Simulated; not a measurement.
# F5TlCs3, a composed functional: a self-consistent calculation at fixed positions

Program: an electronic-structure code (development build), plane waves with its own PAW datasets. The cell is a crystal's, with a point defect. It was generated, and needn't be a real material.

## Input

Lengths are in Å, energies in eV and positions fractional. Keys for the starting density, mixing and convergence are left out.

```yaml
crystal:
  lattice:
    - [0.002091, 6.763556, 0.055117]
    - [6.497831, 0.002091, -0.002811]
    - [3.251957, 3.343698, -4.768452]
  atoms:
    - { symbol: F, position: [0.027544, 0.309776, 0.964049] }
    - { symbol: F, position: [0.280741, 0.000202, 0.991404] }
    - { symbol: F, position: [0.97751, 0.693765, 0.017805] }
    - { symbol: F, position: [0.688822, 0.002976, 0.00372] }
    - { symbol: Tl, position: [0.002102, 0.009856, 0.988961] }
    - { symbol: F, position: [0.218282, 0.200664, 0.582931] }
    - { symbol: Cs, position: [0.504071, 0.498425, 0.999536] }
    - { symbol: Cs, position: [0.751747, 0.236424, 0.507211] }
    - { symbol: Cs, position: [0.238921, 0.74068, 0.522832] }
kpoints:
  mp_grid: { grid: [3, 4, 4], shift: [0.5, 0.0, 0.5] }
magnetization:
  spin_polarized: false
scf:
  occupations: { method: fermi_dirac, width: 0.0491 }
  lower_state_search: "off"
hamiltonian:
  pseudopotentials: { kind: paw }
  xc: { exchange: rpbe, correlation: lda }
basis:
  ecutwfc: 420
```

## Result

- Free energy: -32885.2255 eV per cell, -3653.9139 eV per atom (its zero depends on the PAW datasets)
- Energy extrapolated to zero smearing: -32885.2151 eV per cell
- Valence electrons: 75
- k-points at the start of the run: 24
- Spin: not polarised

Electrons near each atom are the smooth valence density's integral over a sphere (radii in Å: F 0.96, Tl 1.40, Cs 1.40). The spheres may overlap, only waves up to 11 Å⁻¹ are summed, and the values aren't ionic charges.

| Atom | Electrons |
|---|---|
| F 1 | 6.86 |
| F 2 | 6.83 |
| F 3 | 6.80 |
| F 4 | 6.77 |
| Tl 5 | 12.29 |
| F 6 | 6.81 |
| Cs 7 | 6.72 |
| Cs 8 | 6.76 |
| Cs 9 | 6.77 |

Long-wave Fourier components of the smooth valence density, as its integral over the cell times exp(-iG·r), in electrons:

| h k l | d, Å | Re | Im |
|---|---|---|---|
| 1 0 0 | 5.569 | 15.4 | -6.94 |
| 1 0 1 | 5.484 | 16.4 | 7.13 |
| 0 1 1 | 5.381 | 15.5 | 6.34 |
| 0 1 0 | 5.377 | 15.0 | -6.93 |
| 0 0 1 | 4.794 | 24.2 | 5.74 |
| 1 1 1 | 4.687 | 2.93 | -0.69 |
| 1 -1 0 | 4.684 | 4.02 | -0.36 |
| 2 0 1 | 3.381 | 26.7 | -2.58 |
| 1 -1 -1 | 3.370 | 8.99 | -2.47 |
| 1 1 0 | 3.369 | 4.46 | -2.73 |
| 1 1 2 | 3.334 | 8.91 | 2.25 |
| 1 -1 1 | 3.331 | 6.37 | 2.55 |
| 0 2 1 | 3.249 | 25.7 | 0.18 |
| 1 0 -1 | 2.908 | 6.48 | 2.69 |

This state isn't known to be the ground state.
